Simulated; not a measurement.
# Ni8Tm2B2, PBE: a self-consistent calculation at fixed positions

Program: an electronic-structure code (development build), plane waves with its own PAW datasets. The cell is strained, with displaced atoms. It was generated, and needn't be a real material.

## Input

Lengths are in Å, energies in eV and positions fractional. Keys for the starting density, mixing and convergence are left out.

```yaml
crystal:
  lattice:
    - [5.064274, 0.005357, 0.02284]
    - [-2.527498, 4.26995, -0.014817]
    - [0.031851, -0.00547, 6.999817]
  atoms:
    - { symbol: Ni, position: [0.325459, 0.667038, 0.998713] }
    - { symbol: Ni, position: [0.663309, 0.324501, 0.999213] }
    - { symbol: Tm, position: [0.005942, 0.992981, 0.002899] }
    - { symbol: Ni, position: [0.497922, 0.009733, 0.282675] }
    - { symbol: Ni, position: [0.505653, 0.502752, 0.290839] }
    - { symbol: Ni, position: [0.007754, 0.501142, 0.28417] }
    - { symbol: Ni, position: [0.999637, 0.500336, 0.708897] }
    - { symbol: Ni, position: [0.49169, 0.49212, 0.715383] }
    - { symbol: Ni, position: [0.495514, 0.004862, 0.705148] }
    - { symbol: B, position: [0.324083, 0.654566, 0.505799] }
    - { symbol: B, position: [0.675363, 0.336943, 0.502114] }
    - { symbol: Tm, position: [0.996384, 0.006041, 0.502385] }
kpoints:
  mp_grid: { grid: [4, 4, 3], shift: [0.5, 0.0, 0.0] }
magnetization:
  spin_polarized: false
scf:
  occupations: { method: fermi_dirac }
  lower_state_search: "off"
hamiltonian:
  pseudopotentials: { kind: paw }
  xc: pbe
basis:
  ecutwfc: 420
```

## Result

- Free energy: -72857.1261 eV per cell, -6071.4272 eV per atom (its zero depends on the PAW datasets)
- Energy extrapolated to zero smearing: -72856.6005 eV per cell
- Valence electrons: 196
- k-points at the start of the run: 24
- Spin: not polarised

Electrons near each atom are the smooth valence density's integral over a sphere (radii in Å: Ni 1.38, Tm 1.40, B 1.15). The spheres may overlap, only waves up to 11 Å⁻¹ are summed, and the values aren't ionic charges.

| Atom | Electrons |
|---|---|
| Ni 1 | 17.67 |
| Ni 2 | 17.67 |
| Tm 3 | 20.90 |
| Ni 4 | 17.99 |
| Ni 5 | 18.01 |
| Ni 6 | 18.02 |
| Ni 7 | 18.12 |
| Ni 8 | 18.03 |
| Ni 9 | 18.11 |
| B 10 | 3.06 |
| B 11 | 3.08 |
| Tm 12 | 20.89 |

Long-wave Fourier components of the smooth valence density, as its integral over the cell times exp(-iG·r), in electrons:

| h k l | d, Å | Re | Im |
|---|---|---|---|
| 0 0 1 | 7.000 | 4.67 | -0.05 |
| 1 0 0 | 4.361 | -10.9 | -2.46 |
| 1 -1 0 | 4.352 | -12.7 | -2.22 |
| 0 1 0 | 4.273 | -10.9 | -2.13 |
| 1 0 1 | 3.713 | -4.91 | -1.40 |
| 1 -1 1 | 3.711 | -7.06 | -1.94 |
| 1 0 -1 | 3.690 | -6.53 | -1.06 |
| 1 -1 -1 | 3.682 | -7.05 | -2.60 |
| 0 1 -1 | 3.650 | -5.93 | 1.91 |
| 0 1 1 | 3.644 | -4.85 | 1.07 |
| 0 0 2 | 3.500 | -10.6 | -3.03 |
| 1 -1 2 | 2.739 | 37.2 | 3.43 |
| 1 0 2 | 2.739 | 38.6 | -0.70 |
| 1 0 -2 | 2.720 | 39.1 | 1.82 |

This state isn't known to be the ground state.
